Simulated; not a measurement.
# Au2Y2S4, PBE: a self-consistent calculation at fixed positions

Program: an electronic-structure code (development build), plane waves with its own PAW datasets. The cell is a known structure type with other elements put in, then strained and with its atoms displaced. It was generated, and needn't be a real material.

## Input

Lengths are in Å, energies in eV and positions fractional. Keys for the starting density, mixing and convergence are left out.

```yaml
crystal:
  lattice:
    - [1.969819, 3.400123, -0.046357]
    - [-2.268119, 3.572347, 0.003222]
    - [-0.171404, -0.086096, 14.098737]
  atoms:
    - { symbol: Au, position: [0.41855, 0.271149, 0.250062] }
    - { symbol: Au, position: [0.611691, 0.776114, 0.765223] }
    - { symbol: "Y", position: [0.98046, 0.037267, 0.981186] }
    - { symbol: "Y", position: [0.000548, 0.027371, 0.506695] }
    - { symbol: S, position: [0.371648, 0.257252, 0.097764] }
    - { symbol: S, position: [0.701471, 0.671612, 0.607021] }
    - { symbol: S, position: [0.349158, 0.337231, 0.425106] }
    - { symbol: S, position: [0.635882, 0.713883, 0.934189] }
kpoints:
  mp_grid: { grid: [5, 5, 2], shift: [0.5, 0.5, 0.0] }
magnetization:
  spin_polarized: false
scf:
  occupations: { method: fermi_dirac }
  lower_state_search: "off"
hamiltonian:
  pseudopotentials: { kind: paw }
  xc: pbe
basis:
  ecutwfc: 420
```

## Result

- Free energy: -37612.8294 eV per cell, -4701.6037 eV per atom (its zero depends on the PAW datasets)
- Energy extrapolated to zero smearing: -37612.8293 eV per cell
- Valence electrons: 84
- k-points at the start of the run: 26
- Spin: not polarised

Electrons near each atom are the smooth valence density's integral over a sphere (radii in Å: Au 1.40, Y 1.40, S 1.32). The spheres may overlap, only waves up to 11 Å⁻¹ are summed, and the values aren't ionic charges.

| Atom | Electrons |
|---|---|
| Au 1 | 17.90 |
| Au 2 | 17.86 |
| Y 3 | 9.11 |
| Y 4 | 8.91 |
| S 5 | 5.60 |
| S 6 | 5.51 |
| S 7 | 5.51 |
| S 8 | 5.71 |

Long-wave Fourier components of the smooth valence density, as its integral over the cell times exp(-iG·r), in electrons:

| h k l | d, Å | Re | Im |
|---|---|---|---|
| 0 0 1 | 14.095 | 2.05 | 1.52 |
| 0 0 2 | 7.047 | -6.58 | 2.59 |
| 0 0 3 | 4.698 | -3.32 | 3.77 |
| 0 1 0 | 3.753 | 8.58 | -2.64 |
| 0 1 1 | 3.640 | -30.8 | 6.00 |
| 0 1 -1 | 3.614 | 35.1 | -3.04 |
| 0 0 4 | 3.524 | 30.5 | -0.27 |
| 1 0 0 | 3.485 | -16.8 | 3.38 |
| 1 1 0 | 3.477 | -10.7 | 2.32 |
| 1 0 -1 | 3.404 | 17.8 | -1.20 |
| 1 1 -1 | 3.387 | -26.9 | 2.57 |
| 1 1 1 | 3.365 | 23.7 | -6.13 |
| 1 0 1 | 3.361 | -22.1 | 4.82 |
| 0 1 2 | 3.333 | 6.64 | -1.06 |

This state isn't known to be the ground state.
